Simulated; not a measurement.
# Tm2Te2Pr2Pb6, r2SCAN: a self-consistent calculation at fixed positions

Program: an electronic-structure code (development build), plane waves with its own PAW datasets. The cell is a stack of two films. It was generated, and needn't be a real material.

## Input

Lengths are in Å, energies in eV and positions fractional. Keys for the starting density, mixing and convergence are left out.

```yaml
crystal:
  lattice:
    - [4.762338, -0.005547, 0.005152]
    - [0.005547, -4.767856, -0.015596]
    - [0.018755, 0.056779, 17.321361]
  atoms:
    - { symbol: Tm, position: [0.78711, 0.527692, 0.100775] }
    - { symbol: Tm, position: [0.266341, 0.009792, 0.251673] }
    - { symbol: Te, position: [0.317128, 0.99175, 0.088685] }
    - { symbol: Te, position: [0.772681, 0.551918, 0.258233] }
    - { symbol: Pr, position: [0.781987, 0.325746, 0.44645] }
    - { symbol: Pr, position: [0.823255, 0.321106, 0.751958] }
    - { symbol: Pb, position: [0.293606, 0.821272, 0.449736] }
    - { symbol: Pb, position: [0.321035, 0.784677, 0.753647] }
    - { symbol: Pb, position: [0.307528, 0.268085, 0.60535] }
    - { symbol: Pb, position: [0.318088, 0.339266, 0.910317] }
    - { symbol: Pb, position: [0.801585, 0.780797, 0.604265] }
    - { symbol: Pb, position: [0.798273, 0.802411, 0.917937] }
kpoints:
  mp_grid: { grid: [4, 4, 1], shift: [0.0, 0.0, 0.5] }
magnetization:
  spin_polarized: false
scf:
  occupations: { method: fermi_dirac, width: 0.0362 }
  lower_state_search: standard
hamiltonian:
  pseudopotentials: { kind: paw }
  xc: r2scan
basis:
  ecutwfc: 500
```

## Result

- Free energy: -125261.2805 eV per cell, -10438.4400 eV per atom (its zero depends on the PAW datasets)
- Energy extrapolated to zero smearing: -125261.1312 eV per cell
- Valence electrons: 188
- k-points at the start of the run: 10
- Spin: not polarised

Electrons near each atom are the smooth valence density's integral over a sphere (radii in Å: Tm 1.40, Te 1.40, Pr 1.40, Pb 1.40). The spheres may overlap, only waves up to 11 Å⁻¹ are summed, and the values aren't ionic charges.

| Atom | Electrons |
|---|---|
| Tm 1 | 20.86 |
| Tm 2 | 20.84 |
| Te 3 | 14.22 |
| Te 4 | 14.27 |
| Pr 5 | 10.33 |
| Pr 6 | 10.37 |
| Pb 7 | 12.10 |
| Pb 8 | 12.09 |
| Pb 9 | 12.04 |
| Pb 10 | 11.98 |
| Pb 11 | 12.04 |
| Pb 12 | 11.99 |

Long-wave Fourier components of the smooth valence density, as its integral over the cell times exp(-iG·r), in electrons:

| h k l | d, Å | Re | Im |
|---|---|---|---|
| 0 0 1 | 17.321 | 7.91 | -11.3 |
| 0 0 2 | 8.661 | -9.77 | -18.6 |
| 0 0 3 | 5.774 | -10.5 | 5.84 |
| 0 1 0 | 4.768 | -1.45 | 12.1 |
| 1 0 0 | 4.762 | -4.34 | -2.11 |
| 0 1 -1 | 4.604 | -10.2 | 7.71 |
| 1 0 1 | 4.595 | -0.76 | 5.71 |
| 1 0 -1 | 4.589 | -0.33 | 7.79 |
| 0 1 1 | 4.589 | -3.81 | -2.44 |
| 0 0 4 | 4.330 | 2.31 | -0.01 |
| 0 1 -2 | 4.188 | -7.18 | -4.19 |
| 1 0 2 | 4.177 | 6.39 | 7.37 |
| 1 0 -2 | 4.169 | -8.78 | 9.43 |
| 0 1 2 | 4.165 | -4.27 | 2.36 |

This state isn't known to be the ground state.
